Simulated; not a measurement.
# Lu2N6C3, PBE: a self-consistent calculation at fixed positions

Program: an electronic-structure code (development build), plane waves with its own PAW datasets. The cell is a slab in vacuum. It was generated, and needn't be a real material.

## Input

Lengths are in Å, energies in eV and positions fractional. Keys for the starting density, mixing and convergence are left out.

```yaml
crystal:
  lattice:
    - [8.67, 0.0, 0.0]
    - [-0.187831, -6.225691, 0.0]
    - [0.0, 0.0, 13.193843]
  atoms:
    - { symbol: Lu, position: [0.816116, 0.023889, 0.170224] }
    - { symbol: Lu, position: [0.475866, 0.352639, 0.168394] }
    - { symbol: "N", position: [0.555612, 0.991838, 0.11944] }
    - { symbol: "N", position: [0.858551, 0.685329, 0.076056] }
    - { symbol: "N", position: [0.250654, 0.287961, 0.06395] }
    - { symbol: "N", position: [0.730049, 0.341081, 0.122015] }
    - { symbol: "N", position: [0.435335, 0.626539, 0.07952] }
    - { symbol: "N", position: [0.036442, 0.046408, 0.067668] }
    - { symbol: C, position: [0.155763, 0.160509, 0.079668] }
    - { symbol: C, position: [0.502636, 0.813504, 0.093041] }
    - { symbol: C, position: [0.805373, 0.523455, 0.088818] }
kpoints:
  mp_grid: { grid: [2, 3, 1], shift: [0.0, 0.0, 0.0] }
magnetization:
  spin_polarized: false
scf:
  occupations: { method: methfessel_paxton, width: 0.046 }
  lower_state_search: "off"
hamiltonian:
  pseudopotentials: { kind: paw }
  xc: pbe
basis:
  ecutwfc: 420
```

## Result

- Free energy: -32520.3957 eV per cell, -2956.3996 eV per atom (its zero depends on the PAW datasets)
- Energy extrapolated to zero smearing: -32520.3957 eV per cell
- Valence electrons: 92
- k-points at the start of the run: 4
- Spin: not polarised

Electrons near each atom are the smooth valence density's integral over a sphere (radii in Å: Lu 1.40, N 1.02, C 1.06). The spheres may overlap, only waves up to 11 Å⁻¹ are summed, and the values aren't ionic charges.

| Atom | Electrons |
|---|---|
| Lu 1 | 22.82 |
| Lu 2 | 22.92 |
| N 3 | 5.30 |
| N 4 | 5.49 |
| N 5 | 5.42 |
| N 6 | 5.15 |
| N 7 | 5.16 |
| N 8 | 5.19 |
| C 9 | 5.49 |
| C 10 | 4.95 |
| C 11 | 5.27 |

Long-wave Fourier components of the smooth valence density, as its integral over the cell times exp(-iG·r), in electrons:

| h k l | d, Å | Re | Im |
|---|---|---|---|
| 0 0 1 | 13.194 | 58.9 | -63.5 |
| 1 0 0 | 8.666 | -15.8 | 20.6 |
| 1 0 1 | 7.243 | 11.1 | 23.6 |
| 1 0 -1 | 7.243 | -26.0 | -4.79 |
| 0 0 2 | 6.597 | -6.42 | -71.9 |
| 0 1 0 | 6.226 | 8.73 | -22.3 |
| 0 1 1 | 5.630 | -14.8 | -18.6 |
| 0 1 -1 | 5.630 | 22.6 | -3.28 |
| 1 0 2 | 5.249 | 26.2 | 2.45 |
| 1 0 -2 | 5.249 | -9.09 | -25.5 |
| 1 -1 0 | 5.130 | 26.9 | 5.89 |
| 1 1 0 | 4.986 | 16.6 | 25.7 |
| 1 -1 1 | 4.781 | 21.8 | -15.1 |
| 1 -1 -1 | 4.781 | 12.3 | 21.0 |

This state isn't known to be the ground state.
